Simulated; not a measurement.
# P2Y2, r2SCAN: a self-consistent calculation at fixed positions

Program: an electronic-structure code (development build), plane waves with its own PAW datasets. The cell is a known structure type with other elements put in, at an estimated volume, with no exact symmetry. It was generated, and needn't be a real material.

## Input

Lengths are in Å, energies in eV and positions fractional. Keys for the starting density, mixing and convergence are left out.

```yaml
crystal:
  lattice:
    - [-5.70481573, 2.85434681, 2.85291723]
    - [2.85306474, -6.93e-06, 2.85423791]
    - [2.85250043, 2.85397357, 0.00055837]
  atoms:
    - { symbol: P, position: [0.023231, 0.94444, 0.013295] }
    - { symbol: P, position: [0.539623, 0.529022, 0.461151] }
    - { symbol: "Y", position: [0.278517, 0.79739, 0.743767] }
    - { symbol: "Y", position: [0.769592, 0.213243, 0.293228] }
kpoints:
  mp_grid: { grid: [3, 5, 5], shift: [0.5, 0.5, 0.5] }
magnetization:
  spin_polarized: false
scf:
  occupations: { method: fermi_dirac }
  lower_state_search: "off"
hamiltonian:
  pseudopotentials: { kind: paw }
  xc: r2scan
basis:
  ecutwfc: 500
```

## Result

- Free energy: -9244.8631 eV per cell, -2311.2158 eV per atom (its zero depends on the PAW datasets)
- Energy extrapolated to zero smearing: -9244.8612 eV per cell
- Valence electrons: 32
- k-points at the start of the run: 38
- Spin: not polarised

Electrons near each atom are the smooth valence density's integral over a sphere (radii in Å: P 1.39, Y 1.40). The spheres may overlap, only waves up to 11 Å⁻¹ are summed, and the values aren't ionic charges.

| Atom | Electrons |
|---|---|
| P 1 | 4.66 |
| P 2 | 4.71 |
| Y 3 | 8.82 |
| Y 4 | 8.88 |

Long-wave Fourier components of the smooth valence density, as its integral over the cell times exp(-iG·r), in electrons:

| h k l | d, Å | Re | Im |
|---|---|---|---|
| 1 0 0 | 6.589 | -0.40 | 0.51 |
| 0 1 0 | 3.442 | 3.06 | 1.20 |
| 0 0 1 | 3.442 | -1.81 | -0.62 |
| 1 -1 -1 | 3.441 | -1.08 | -0.26 |
| 1 -1 0 | 3.295 | -6.90 | 0.08 |
| 0 1 1 | 3.295 | -6.91 | 2.49 |
| 2 0 0 | 3.295 | -6.85 | 1.68 |
| 1 0 -1 | 3.294 | -7.10 | -0.86 |
| 1 0 1 | 2.854 | 12.7 | -2.94 |
| 1 1 0 | 2.854 | 12.4 | -2.10 |
| 2 -1 -1 | 2.853 | 12.5 | -3.30 |
| 1 1 1 | 2.619 | 1.17 | 0.04 |
| 2 -1 0 | 2.619 | -2.00 | 0.11 |
| 2 0 -1 | 2.618 | 2.15 | 0.24 |

This state isn't known to be the ground state.
